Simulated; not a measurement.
# Se6Rb4, r2SCAN: a self-consistent calculation at fixed positions

Program: an electronic-structure code (development build), plane waves with its own PAW datasets. The cell is a known structure type with other elements put in, at an estimated volume. It was generated, and needn't be a real material.

## Input

Lengths are in Å, energies in eV and positions fractional. Keys for the starting density, mixing and convergence are left out.

```yaml
crystal:
  lattice:
    - [3.914551, 5.405758, 0.0]
    - [3.914551, -5.405758, 0.0]
    - [0.0, 0.0, -8.095872]
  atoms:
    - { symbol: Se, position: [0.0629, 0.3855, 0.1508] }
    - { symbol: Se, position: [0.9371, 0.6145, 0.6508] }
    - { symbol: Se, position: [0.6145, 0.9371, 0.1508] }
    - { symbol: Se, position: [0.3855, 0.0629, 0.6508] }
    - { symbol: Rb, position: [0.57, 0.43, 0.3167] }
    - { symbol: Rb, position: [0.43, 0.57, 0.8167] }
    - { symbol: Rb, position: [0.1049, 0.8951, 0.0391] }
    - { symbol: Rb, position: [0.8951, 0.1049, 0.5391] }
    - { symbol: Se, position: [0.7947, 0.2053, 0.0] }
    - { symbol: Se, position: [0.2053, 0.7947, 0.5] }
kpoints:
  mp_grid: { grid: [3, 3, 3], shift: [0.0, 0.0, 0.5] }
magnetization:
  spin_polarized: false
scf:
  occupations: { method: gaussian, width: 0.1487 }
  lower_state_search: "off"
hamiltonian:
  pseudopotentials: { kind: paw }
  xc: r2scan
total_charge: -1
basis:
  ecutwfc: 500
```

## Result

- Free energy: -45982.0462 eV per cell, -4598.2046 eV per atom (its zero depends on the PAW datasets)
- Energy extrapolated to zero smearing: -45982.0213 eV per cell
- Valence electrons: 133
- k-points at the start of the run: 8
- Spin: not polarised

Electrons near each atom are the smooth valence density's integral over a sphere (radii in Å: Se 1.40, Rb 1.40). The spheres may overlap, only waves up to 11 Å⁻¹ are summed, and the values aren't ionic charges.

| Atom | Electrons |
|---|---|
| Se 1 | 15.26 |
| Se 2 | 15.26 |
| Se 3 | 15.26 |
| Se 4 | 15.26 |
| Rb 5 | 7.47 |
| Rb 6 | 7.47 |
| Rb 7 | 7.47 |
| Rb 8 | 7.47 |
| Se 9 | 15.43 |
| Se 10 | 15.43 |

Long-wave Fourier components of the smooth valence density, as its integral over the cell times exp(-iG·r), in electrons:

| h k l | d, Å | Re | Im |
|---|---|---|---|
| 0 1 0 | 6.341 | 11.4 | 0.00 |
| 1 0 0 | 6.341 | 11.4 | 0.00 |
| 1 -1 0 | 5.406 | -36.7 | 0.00 |
| 0 1 1 | 4.992 | -9.12 | -20.7 |
| 0 1 -1 | 4.992 | 9.12 | -20.7 |
| 1 0 1 | 4.992 | 9.12 | 20.7 |
| 1 0 -1 | 4.992 | -9.12 | 20.7 |
| 1 -1 1 | 4.496 | 27.6 | 34.5 |
| 1 -1 -1 | 4.496 | -27.6 | 34.5 |
| 0 0 2 | 4.048 | 11.4 | -45.6 |
| 1 1 0 | 3.915 | -1.09 | 0.00 |
| 0 1 2 | 3.412 | 17.6 | -13.7 |
| 0 1 -2 | 3.412 | 17.6 | 13.7 |
| 1 0 2 | 3.412 | 17.6 | -13.7 |

This state isn't known to be the ground state.
